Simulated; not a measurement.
# O6Pb2Ti2, PBE +U: a self-consistent calculation at fixed positions

Program: an electronic-structure code (development build), plane waves with its own PAW datasets. The cell matches entry 1521255 of the Crystallography Open Database, at 0.980 times its volume per atom.

## Input

Lengths are in Å, energies in eV and positions fractional. Keys for the starting density, mixing and convergence are left out.

```yaml
crystal:
  lattice:
    - [3.87706616, 3.87706616, 0.0]
    - [0.0, 3.87706616, 4.10637904]
    - [3.87706616, 0.0, 4.10637904]
  atoms:
    - { symbol: O, position: [0.4435, 0.5565, 0.0565] }
    - { symbol: O, position: [0.9435, 0.0565, 0.5565] }
    - { symbol: O, position: [0.4435, 0.0565, 0.5565] }
    - { symbol: O, position: [0.9435, 0.5565, 0.0565] }
    - { symbol: O, position: [0.43305, 0.06695, 0.06695] }
    - { symbol: O, position: [0.93305, 0.56695, 0.56695] }
    - { symbol: Pb, position: [0.0, 0.0, 0.0] }
    - { symbol: Pb, position: [0.5, 0.5, 0.5] }
    - { symbol: Ti, position: [0.23595, 0.26405, 0.26405] }
    - { symbol: Ti, position: [0.73595, 0.76405, 0.76405] }
kpoints:
  mp_grid: { grid: [4, 4, 4], shift: [0.0, 0.0, 0.0] }
magnetization:
  spin_polarized: true
scf:
  occupations: { method: gaussian, width: 0.2377 }
hamiltonian:
  pseudopotentials: { kind: paw }
  xc: pbe
  hubbard:
    projectors: all-electron-ortho-atomic
    sites:
      - { species: Ti, l: d, u_eff: 1.39 }
      - { species: O, l: p, u_eff: 6.81 }
basis:
  ecutwfc: 420
```

## Result

- Free energy: -32204.6302 eV per cell, -3220.4630 eV per atom (its zero depends on the PAW datasets)
- Energy extrapolated to zero smearing: -32204.6302 eV per cell
- Valence electrons: 88
- k-points at the start of the run: 13
- Spin: collinear, with every site's spin moment under 0.01 μB

Electrons near each atom are the smooth valence density's integral over a sphere (radii in Å: O 0.95, Pb 1.40, Ti 1.40). The spheres may overlap, only waves up to 11 Å⁻¹ are summed, and the values aren't ionic charges.

| Atom | Electrons |
|---|---|
| O 1 | 5.83 |
| O 2 | 5.83 |
| O 3 | 5.83 |
| O 4 | 5.83 |
| O 5 | 5.92 |
| O 6 | 5.92 |
| Pb 7 | 11.79 |
| Pb 8 | 11.79 |
| Ti 9 | 12.51 |
| Ti 10 | 12.51 |

Long-wave Fourier components of the smooth valence density, as its integral over the cell times exp(-iG·r), in electrons:

| h k l | d, Å | Re | Im |
|---|---|---|---|
| 0 1 1 | 4.106 | -7.02 | 8.87 |
| 1 0 1 | 3.877 | -8.66 | 0.00 |
| 1 1 0 | 3.877 | -8.66 | 0.00 |
| 1 2 1 | 2.819 | 21.4 | 4.14 |
| 1 0 -1 | 2.819 | 21.4 | -4.14 |
| 1 1 2 | 2.819 | 21.4 | 4.14 |
| 1 -1 0 | 2.819 | 21.4 | -4.14 |
| 2 1 1 | 2.741 | 18.0 | 0.00 |
| 0 1 -1 | 2.741 | 18.0 | 0.00 |
| 0 0 2 | 2.280 | 15.7 | -13.1 |
| 0 2 0 | 2.280 | 15.7 | -13.1 |
| 2 0 0 | 2.280 | 15.7 | 13.1 |
| 2 2 2 | 2.280 | 15.7 | -13.1 |
| 0 2 2 | 2.053 | 19.3 | -22.6 |

This state isn't known to be the ground state.
